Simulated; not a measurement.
# Th4Ag2, PBE: a self-consistent calculation at fixed positions

Program: an electronic-structure code (development build), plane waves with its own PAW datasets. The cell matches entry 1509560 of the Crystallography Open Database, at 0.991 times its volume per atom.

## Input

Lengths are in Å, energies in eV and positions fractional. Keys for the starting density, mixing and convergence are left out.

```yaml
crystal:
  lattice:
    - [0.0, 0.0, 5.826345]
    - [3.784034, -3.784034, 2.913173]
    - [3.784034, 3.784034, -2.913173]
  atoms:
    - { symbol: Th, position: [0.6585, 0.5, 0.817] }
    - { symbol: Th, position: [0.1585, 0.183, 0.5] }
    - { symbol: Th, position: [0.3415, 0.5, 0.183] }
    - { symbol: Th, position: [0.8415, 0.817, 0.5] }
    - { symbol: Ag, position: [0.25, 0.0, 0.0] }
    - { symbol: Ag, position: [0.75, 0.0, 0.0] }
kpoints:
  mp_grid: { grid: [4, 4, 4], shift: [0.0, 0.0, 0.0] }
magnetization:
  spin_polarized: false
scf:
  occupations: { method: fermi_dirac }
  lower_state_search: "off"
hamiltonian:
  pseudopotentials: { kind: paw }
  xc: pbe
basis:
  ecutwfc: 420
```

## Result

- Free energy: -68116.3221 eV per cell, -11352.7204 eV per atom (its zero depends on the PAW datasets)
- Energy extrapolated to zero smearing: -68116.2058 eV per cell
- Valence electrons: 86
- k-points at the start of the run: 13
- Spin: not polarised

Electrons near each atom are the smooth valence density's integral over a sphere (radii in Å: Th 1.40, Ag 1.40). The spheres may overlap, only waves up to 11 Å⁻¹ are summed, and the values aren't ionic charges.

| Atom | Electrons |
|---|---|
| Th 1 | 8.57 |
| Th 2 | 8.57 |
| Th 3 | 8.57 |
| Th 4 | 8.57 |
| Ag 5 | 18.24 |
| Ag 6 | 18.24 |

Long-wave Fourier components of the smooth valence density, as its integral over the cell times exp(-iG·r), in electrons:

| h k l | d, Å | Re | Im |
|---|---|---|---|
| 0 0 1 | 5.351 | 23.4 | 0.00 |
| 0 1 0 | 5.351 | 23.4 | 0.00 |
| 0 1 1 | 3.784 | 19.9 | 0.00 |
| 0 1 -1 | 3.784 | 19.9 | 0.00 |
| 1 0 1 | 2.927 | -10.8 | 0.00 |
| 1 0 -2 | 2.927 | 10.8 | 0.00 |
| 1 1 1 | 2.927 | 10.8 | 0.00 |
| 1 1 -2 | 2.927 | -10.8 | 0.00 |
| 1 2 0 | 2.927 | -10.8 | 0.00 |
| 1 2 -1 | 2.927 | 10.8 | 0.00 |
| 1 -1 0 | 2.927 | 10.8 | 0.00 |
| 1 -1 -1 | 2.927 | -10.8 | 0.00 |
| 2 1 -1 | 2.913 | -10.7 | 0.00 |
| 0 0 2 | 2.676 | 25.0 | 0.00 |

This state isn't known to be the ground state.
